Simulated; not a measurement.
# Si2CdSe4, r2SCAN: a self-consistent calculation at fixed positions

Program: an electronic-structure code (development build), plane waves with its own PAW datasets. The cell is a known structure type with other elements put in, then strained and with its atoms displaced. It was generated, and needn't be a real material.

## Input

Lengths are in Å, energies in eV and positions fractional. Keys for the starting density, mixing and convergence are left out.

```yaml
crystal:
  lattice:
    - [-0.057394, 5.548951, 0.011226]
    - [5.676624, -0.057394, -0.040533]
    - [2.84623, 2.735638, -5.105035]
  atoms:
    - { symbol: Si, position: [0.490788, 0.492153, 0.007634] }
    - { symbol: Si, position: [0.764129, 0.26144, 0.502635] }
    - { symbol: Cd, position: [0.985148, 0.972762, 0.016116] }
    - { symbol: Se, position: [0.363897, 0.380276, 0.727898] }
    - { symbol: Se, position: [0.567317, 0.13209, 0.267501] }
    - { symbol: Se, position: [0.859808, 0.848656, 0.756684] }
    - { symbol: Se, position: [0.130543, 0.586095, 0.277343] }
kpoints:
  mp_grid: { grid: [4, 4, 4], shift: [0.5, 0.5, 0.0] }
magnetization:
  spin_polarized: false
scf:
  occupations: { method: fermi_dirac }
  lower_state_search: "off"
hamiltonian:
  pseudopotentials: { kind: paw }
  xc: r2scan
basis:
  ecutwfc: 500
```

## Result

- Free energy: -31458.4897 eV per cell, -4494.0700 eV per atom (its zero depends on the PAW datasets)
- Energy extrapolated to zero smearing: -31458.4156 eV per cell
- Valence electrons: 92
- k-points at the start of the run: 32
- Spin: not polarised

Electrons near each atom are the smooth valence density's integral over a sphere (radii in Å: Si 1.40, Cd 1.40, Se 1.40). The spheres may overlap, only waves up to 11 Å⁻¹ are summed, and the values aren't ionic charges.

| Atom | Electrons |
|---|---|
| Si 1 | 3.70 |
| Si 2 | 3.55 |
| Cd 3 | 18.99 |
| Se 4 | 15.17 |
| Se 5 | 15.21 |
| Se 6 | 15.30 |
| Se 7 | 15.38 |

Long-wave Fourier components of the smooth valence density, as its integral over the cell times exp(-iG·r), in electrons:

| h k l | d, Å | Re | Im |
|---|---|---|---|
| 0 0 1 | 5.090 | 11.8 | -1.63 |
| 0 1 1 | 4.987 | 12.4 | 5.61 |
| 0 1 0 | 4.927 | 9.58 | -0.90 |
| 1 0 0 | 4.879 | 11.2 | -0.40 |
| 1 0 1 | 4.864 | 11.1 | 3.52 |
| 1 -1 0 | 4.008 | 17.0 | -2.33 |
| 1 1 1 | 3.927 | 15.4 | 1.07 |
| 1 -1 -1 | 3.169 | 19.9 | -43.2 |
| 1 -1 1 | 3.130 | 16.0 | 40.3 |
| 1 1 2 | 3.120 | 21.0 | -43.1 |
| 1 1 0 | 3.099 | 6.36 | 46.9 |
| 0 1 2 | 2.931 | 12.3 | 0.81 |
| 1 0 -1 | 2.900 | 16.6 | 1.61 |
| 0 1 -1 | 2.894 | 17.8 | 5.22 |

This state isn't known to be the ground state.
